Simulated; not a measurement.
# Cs2Cl6Re, PBE: a self-consistent calculation at fixed positions

Program: an electronic-structure code (development build), plane waves with its own PAW datasets. The cell matches entry 1539495 of the Crystallography Open Database, at 1.022 times its volume per atom.

## Input

Lengths are in Å, energies in eV and positions fractional. Keys for the starting density, mixing and convergence are left out.

```yaml
crystal:
  lattice:
    - [0.0, 5.163919, 5.163919]
    - [5.163919, 0.0, 5.163919]
    - [5.163919, 5.163919, 0.0]
  atoms:
    - { symbol: Cs, position: [0.25, 0.25, 0.25] }
    - { symbol: Cs, position: [0.75, 0.75, 0.75] }
    - { symbol: Cl, position: [0.7698, 0.2302, 0.2302] }
    - { symbol: Cl, position: [0.2302, 0.7698, 0.2302] }
    - { symbol: Cl, position: [0.2302, 0.7698, 0.7698] }
    - { symbol: Cl, position: [0.7698, 0.2302, 0.7698] }
    - { symbol: Cl, position: [0.2302, 0.2302, 0.7698] }
    - { symbol: Cl, position: [0.7698, 0.7698, 0.2302] }
    - { symbol: Re, position: [0.0, 0.0, 0.0] }
kpoints:
  mp_grid: { grid: [3, 3, 3], shift: [0.0, 0.0, 0.0] }
magnetization:
  spin_polarized: false
scf:
  occupations: { method: fermi_dirac }
  lower_state_search: "off"
hamiltonian:
  pseudopotentials: { kind: paw }
  xc: pbe
basis:
  ecutwfc: 420
```

## Result

- Free energy: -28698.0705 eV per cell, -3188.6745 eV per atom (its zero depends on the PAW datasets)
- Energy extrapolated to zero smearing: -28697.8892 eV per cell
- Valence electrons: 75
- k-points at the start of the run: 4
- Spin: not polarised

Electrons near each atom are the smooth valence density's integral over a sphere (radii in Å: Cs 1.40, Cl 1.28, Re 1.40). The spheres may overlap, only waves up to 11 Å⁻¹ are summed, and the values aren't ionic charges.

| Atom | Electrons |
|---|---|
| Cs 1 | 6.69 |
| Cs 2 | 6.69 |
| Cl 3 | 6.24 |
| Cl 4 | 6.24 |
| Cl 5 | 6.24 |
| Cl 6 | 6.24 |
| Cl 7 | 6.24 |
| Cl 8 | 6.24 |
| Re 9 | 13.57 |

Long-wave Fourier components of the smooth valence density, as its integral over the cell times exp(-iG·r), in electrons:

| h k l | d, Å | Re | Im |
|---|---|---|---|
| 0 0 1 | 5.963 | 16.9 | 0.00 |
| 0 1 0 | 5.963 | 16.9 | 0.00 |
| 1 0 0 | 5.963 | 16.9 | 0.00 |
| 1 1 1 | 5.963 | 16.9 | 0.00 |
| 0 1 1 | 5.164 | 11.5 | 0.00 |
| 1 0 1 | 5.164 | 11.5 | 0.00 |
| 1 1 0 | 5.164 | 11.5 | 0.00 |
| 1 2 1 | 3.651 | 9.63 | 0.00 |
| 2 1 1 | 3.651 | 9.63 | 0.00 |
| 0 1 -1 | 3.651 | 9.63 | 0.00 |
| 1 0 -1 | 3.651 | 9.63 | 0.00 |
| 1 1 2 | 3.651 | 9.63 | 0.00 |
| 1 -1 0 | 3.651 | 9.63 | 0.00 |
| 0 1 2 | 3.114 | 7.53 | 0.00 |

This state isn't known to be the ground state.
